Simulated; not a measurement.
# Zn2P2Ca, PBE: a self-consistent calculation at fixed positions

Program: an electronic-structure code (development build), plane waves with its own PAW datasets. The cell is strained, with displaced atoms. It was generated, and needn't be a real material.

## Input

Lengths are in Å, energies in eV and positions fractional. Keys for the starting density, mixing and convergence are left out.

```yaml
crystal:
  lattice:
    - [2.048269, 3.370557, -0.10343]
    - [-2.100701, 3.400829, -0.0547]
    - [-0.082496, -0.154557, 7.024181]
  atoms:
    - { symbol: Zn, position: [0.294489, 0.305373, 0.625998] }
    - { symbol: Zn, position: [0.64041, 0.701333, 0.376088] }
    - { symbol: P, position: [0.325942, 0.350938, 0.280846] }
    - { symbol: P, position: [0.67771, 0.624533, 0.719728] }
    - { symbol: Ca, position: [0.050441, 0.986211, 0.001991] }
kpoints:
  mp_grid: { grid: [5, 5, 3], shift: [0.0, 0.0, 0.0] }
magnetization:
  spin_polarized: false
scf:
  occupations: { method: fermi_dirac }
  lower_state_search: "off"
hamiltonian:
  pseudopotentials: { kind: paw }
  xc: pbe
basis:
  ecutwfc: 420
```

## Result

- Free energy: -9969.4554 eV per cell, -1993.8911 eV per atom (its zero depends on the PAW datasets)
- Energy extrapolated to zero smearing: -9969.4532 eV per cell
- Valence electrons: 44
- k-points at the start of the run: 38
- Spin: not polarised

Electrons near each atom are the smooth valence density's integral over a sphere (radii in Å: Zn 1.40, P 1.39, Ca 1.40). The spheres may overlap, only waves up to 11 Å⁻¹ are summed, and the values aren't ionic charges.

| Atom | Electrons |
|---|---|
| Zn 1 | 11.44 |
| Zn 2 | 11.45 |
| P 3 | 4.68 |
| P 4 | 4.67 |
| Ca 5 | 8.42 |

Long-wave Fourier components of the smooth valence density, as its integral over the cell times exp(-iG·r), in electrons:

| h k l | d, Å | Re | Im |
|---|---|---|---|
| 0 0 1 | 7.017 | -8.61 | 0.00 |
| 0 1 0 | 3.561 | -2.85 | 0.41 |
| 1 0 0 | 3.511 | -4.51 | -3.66 |
| 0 0 2 | 3.509 | 1.69 | -0.14 |
| 1 1 0 | 3.383 | -7.93 | -3.77 |
| 1 0 -1 | 3.197 | 4.63 | -2.90 |
| 0 1 -1 | 3.180 | 1.73 | 0.98 |
| 0 1 1 | 3.171 | 18.8 | -0.18 |
| 1 1 -1 | 3.103 | 19.1 | 1.75 |
| 1 0 1 | 3.086 | 18.3 | 1.38 |
| 1 1 1 | 2.994 | 8.47 | -1.19 |
| 1 0 -2 | 2.538 | 18.0 | 1.55 |
| 0 1 -2 | 2.504 | 19.8 | 0.47 |
| 0 1 2 | 2.495 | -7.66 | 0.94 |

This state isn't known to be the ground state.
